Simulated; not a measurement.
# EuTiAl4Si2, PBE: a self-consistent calculation at fixed positions

Program: an electronic-structure code (development build), plane waves with its own PAW datasets. The cell is a known structure type with other elements put in, at an estimated volume. It was generated, and needn't be a real material.

## Input

Lengths are in Å, energies in eV and positions fractional. Keys for the starting density, mixing and convergence are left out.

```yaml
crystal:
  lattice:
    - [4.21116311, 0.0, 0.0]
    - [0.0, 4.21116311, 0.0]
    - [0.0, 0.0, 8.35879545]
  atoms:
    - { symbol: Eu, position: [0.0, 0.0, 0.5] }
    - { symbol: Ti, position: [0.0, 0.0, 0.0] }
    - { symbol: Al, position: [0.0, 0.5, 0.168] }
    - { symbol: Al, position: [0.5, 0.0, 0.168] }
    - { symbol: Al, position: [0.0, 0.5, 0.832] }
    - { symbol: Al, position: [0.5, 0.0, 0.832] }
    - { symbol: Si, position: [0.5, 0.5, 0.3574] }
    - { symbol: Si, position: [0.5, 0.5, 0.6426] }
kpoints:
  mp_grid: { grid: [4, 4, 2], shift: [0.5, 0.5, 0.0] }
magnetization:
  spin_polarized: true
scf:
  occupations: { method: methfessel_paxton, width: 0.2858 }
hamiltonian:
  pseudopotentials: { kind: paw }
  xc: pbe
basis:
  ecutwfc: 420
```

## Result

- Free energy: -14688.5278 eV per cell, -1836.0660 eV per atom (its zero depends on the PAW datasets)
- Energy extrapolated to zero smearing: -14688.5549 eV per cell
- Valence electrons: 49
- k-points at the start of the run: 6
- Spin: collinear
- Total spin moment of the cell: about 6.9 μB

Electrons near each atom are the smooth valence density's integral over a sphere (radii in Å: Eu 1.40, Ti 1.40, Al 1.40, Si 1.40). The spheres may overlap, only waves up to 11 Å⁻¹ are summed, and the values aren't ionic charges. The spin moments are the program's own, from other spheres that don't overlap.

| Atom | Electrons | Spin moment, μB |
|---|---|---|
| Eu 1 | 14.82 | 6.69 |
| Ti 2 | 11.40 | -0.01 |
| Al 3 | 2.24 | 0.00 |
| Al 4 | 2.24 | 0.00 |
| Al 5 | 2.24 | 0.00 |
| Al 6 | 2.24 | 0.00 |
| Si 7 | 3.42 | -0.01 |
| Si 8 | 3.42 | -0.01 |

Long-wave Fourier components of the smooth valence density, as its integral over the cell times exp(-iG·r), in electrons:

| h k l | d, Å | Re | Im |
|---|---|---|---|
| 0 0 1 | 8.359 | -3.77 | 0.00 |
| 0 1 0 | 4.211 | 17.3 | 0.00 |
| 1 0 0 | 4.211 | 17.3 | 0.00 |
| 0 0 2 | 4.179 | 17.9 | 0.00 |
| 0 1 1 | 3.761 | -0.62 | 0.00 |
| 0 1 -1 | 3.761 | -0.62 | 0.00 |
| 1 0 1 | 3.761 | -0.62 | 0.00 |
| 1 0 -1 | 3.761 | -0.62 | 0.00 |
| 1 1 0 | 2.978 | 17.1 | 0.00 |
| 1 -1 0 | 2.978 | 17.1 | 0.00 |
| 0 1 2 | 2.966 | 17.2 | 0.00 |
| 0 1 -2 | 2.966 | 17.2 | 0.00 |
| 1 0 2 | 2.966 | 17.2 | 0.00 |
| 1 0 -2 | 2.966 | 17.2 | 0.00 |

This state isn't known to be the ground state.
